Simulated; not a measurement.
# Lu4Mg4Pt4, a composed functional: a self-consistent calculation at fixed positions

Program: an electronic-structure code (development build), plane waves with its own PAW datasets. The cell is a known structure type with other elements put in, at an estimated volume. It was generated, and needn't be a real material.

## Input

Lengths are in Å, energies in eV and positions fractional. Keys for the starting density, mixing and convergence are left out.

```yaml
crystal:
  lattice:
    - [7.337206, 0.0, 0.0]
    - [0.0, 4.268133, 0.0]
    - [0.0, 0.0, 8.555379]
  atoms:
    - { symbol: Lu, position: [0.03129, 0.25, 0.67482] }
    - { symbol: Lu, position: [0.46871, 0.75, 0.17482] }
    - { symbol: Lu, position: [0.53129, 0.25, 0.82518] }
    - { symbol: Lu, position: [0.96871, 0.75, 0.32518] }
    - { symbol: Mg, position: [0.1393, 0.25, 0.0612] }
    - { symbol: Mg, position: [0.3607, 0.75, 0.5612] }
    - { symbol: Mg, position: [0.6393, 0.25, 0.4388] }
    - { symbol: Mg, position: [0.8607, 0.75, 0.9388] }
    - { symbol: Pt, position: [0.26713, 0.25, 0.37288] }
    - { symbol: Pt, position: [0.23287, 0.75, 0.87288] }
    - { symbol: Pt, position: [0.76713, 0.25, 0.12712] }
    - { symbol: Pt, position: [0.73287, 0.75, 0.62712] }
kpoints:
  mp_grid: { grid: [3, 4, 2], shift: [0.5, 0.5, 0.0] }
magnetization:
  spin_polarized: false
scf:
  occupations: { method: fermi_dirac }
  lower_state_search: "off"
hamiltonian:
  pseudopotentials: { kind: paw }
  xc:
    exchange: { pbe: { weight: 1.0, kappa: 1.006, mu: 0.2646 } }
    correlation: pbe
basis:
  ecutwfc: 420
```

## Result

- Free energy: -117334.9832 eV per cell, -9777.9153 eV per atom (its zero depends on the PAW datasets)
- Energy extrapolated to zero smearing: -117334.8701 eV per cell
- Valence electrons: 212
- k-points at the start of the run: 8
- Spin: not polarised

Electrons near each atom are the smooth valence density's integral over a sphere (radii in Å: Lu 1.40, Mg 1.40, Pt 1.40). The spheres may overlap, only waves up to 11 Å⁻¹ are summed, and the values aren't ionic charges.

| Atom | Electrons |
|---|---|
| Lu 1 | 22.71 |
| Lu 2 | 22.71 |
| Lu 3 | 22.71 |
| Lu 4 | 22.71 |
| Mg 5 | 9.07 |
| Mg 6 | 9.07 |
| Mg 7 | 9.07 |
| Mg 8 | 9.07 |
| Pt 9 | 16.97 |
| Pt 10 | 16.97 |
| Pt 11 | 16.97 |
| Pt 12 | 16.97 |

Long-wave Fourier components of the smooth valence density, as its integral over the cell times exp(-iG·r), in electrons:

| h k l | d, Å | Re | Im |
|---|---|---|---|
| 1 0 1 | 5.569 | -13.5 | 0.00 |
| 1 0 -1 | 5.569 | -13.5 | 0.00 |
| 0 0 2 | 4.278 | -25.4 | 0.00 |
| 0 1 1 | 3.819 | 19.3 | 0.00 |
| 0 1 -1 | 3.819 | -19.3 | 0.00 |
| 1 0 2 | 3.696 | 22.5 | 0.00 |
| 1 0 -2 | 3.696 | -22.5 | 0.00 |
| 2 0 0 | 3.669 | 14.5 | 0.00 |
| 1 1 1 | 3.388 | 18.7 | 0.00 |
| 1 1 -1 | 3.388 | 18.7 | 0.00 |
| 1 -1 1 | 3.388 | -18.7 | 0.00 |
| 1 -1 -1 | 3.388 | -18.7 | 0.00 |
| 2 0 1 | 3.372 | 21.2 | 0.00 |
| 2 0 -1 | 3.372 | -21.2 | 0.00 |

This state isn't known to be the ground state.
